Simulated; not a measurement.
# BeI2O2, r2SCAN: a self-consistent calculation at fixed positions

Program: an electronic-structure code (development build), plane waves with its own PAW datasets. The cell is a known structure type with other elements put in, then strained and with its atoms displaced. It was generated, and needn't be a real material.

## Input

Lengths are in Å, energies in eV and positions fractional. Keys for the starting density, mixing and convergence are left out.

```yaml
crystal:
  lattice:
    - [-0.083191, 3.907164, 0.023957]
    - [3.757434, -0.079856, -0.040181]
    - [1.926246, 1.862646, -8.578748]
  atoms:
    - { symbol: Be, position: [0.044555, 0.941099, 0.985132] }
    - { symbol: I, position: [0.20495, 0.108435, 0.690037] }
    - { symbol: I, position: [0.834013, 0.887113, 0.311806] }
    - { symbol: O, position: [0.4679, 0.078494, 0.007632] }
    - { symbol: O, position: [0.957986, 0.480793, 0.998775] }
kpoints:
  mp_grid: { grid: [5, 5, 2], shift: [0.0, 0.5, 0.5] }
magnetization:
  spin_polarized: false
scf:
  occupations: { method: fermi_dirac }
  lower_state_search: "off"
hamiltonian:
  pseudopotentials: { kind: paw }
  xc: r2scan
basis:
  ecutwfc: 500
```

## Result

- Free energy: -16279.9534 eV per cell, -3255.9907 eV per atom (its zero depends on the PAW datasets)
- Energy extrapolated to zero smearing: -16279.8124 eV per cell
- Valence electrons: 48
- k-points at the start of the run: 25
- Spin: not polarised

Electrons near each atom are the smooth valence density's integral over a sphere (radii in Å: Be 1.31, I 1.40, O 0.95). The spheres may overlap, only waves up to 11 Å⁻¹ are summed, and the values aren't ionic charges.

| Atom | Electrons |
|---|---|
| Be 1 | 2.28 |
| I 2 | 14.90 |
| I 3 | 14.84 |
| O 4 | 5.34 |
| O 5 | 5.39 |

Long-wave Fourier components of the smooth valence density, as its integral over the cell times exp(-iG·r), in electrons:

| h k l | d, Å | Re | Im |
|---|---|---|---|
| 0 0 1 | 8.569 | 1.55 | -0.01 |
| 0 0 2 | 4.284 | -7.13 | -0.04 |
| 1 0 0 | 3.816 | 9.94 | -1.09 |
| 1 0 1 | 3.797 | 17.2 | -1.73 |
| 0 1 1 | 3.683 | 7.09 | -2.75 |
| 0 1 0 | 3.651 | 17.9 | -2.40 |
| 1 0 -1 | 3.241 | -20.7 | 2.25 |
| 1 0 2 | 3.206 | -19.0 | 3.34 |
| 0 1 2 | 3.168 | -21.3 | -2.88 |
| 0 1 -1 | 3.108 | -18.3 | -2.68 |
| 0 0 3 | 2.856 | 26.2 | -0.70 |
| 1 -1 0 | 2.765 | 9.44 | -5.75 |
| 1 1 1 | 2.651 | 10.5 | -2.22 |
| 1 -1 -1 | 2.650 | -20.1 | -1.72 |

This state isn't known to be the ground state.
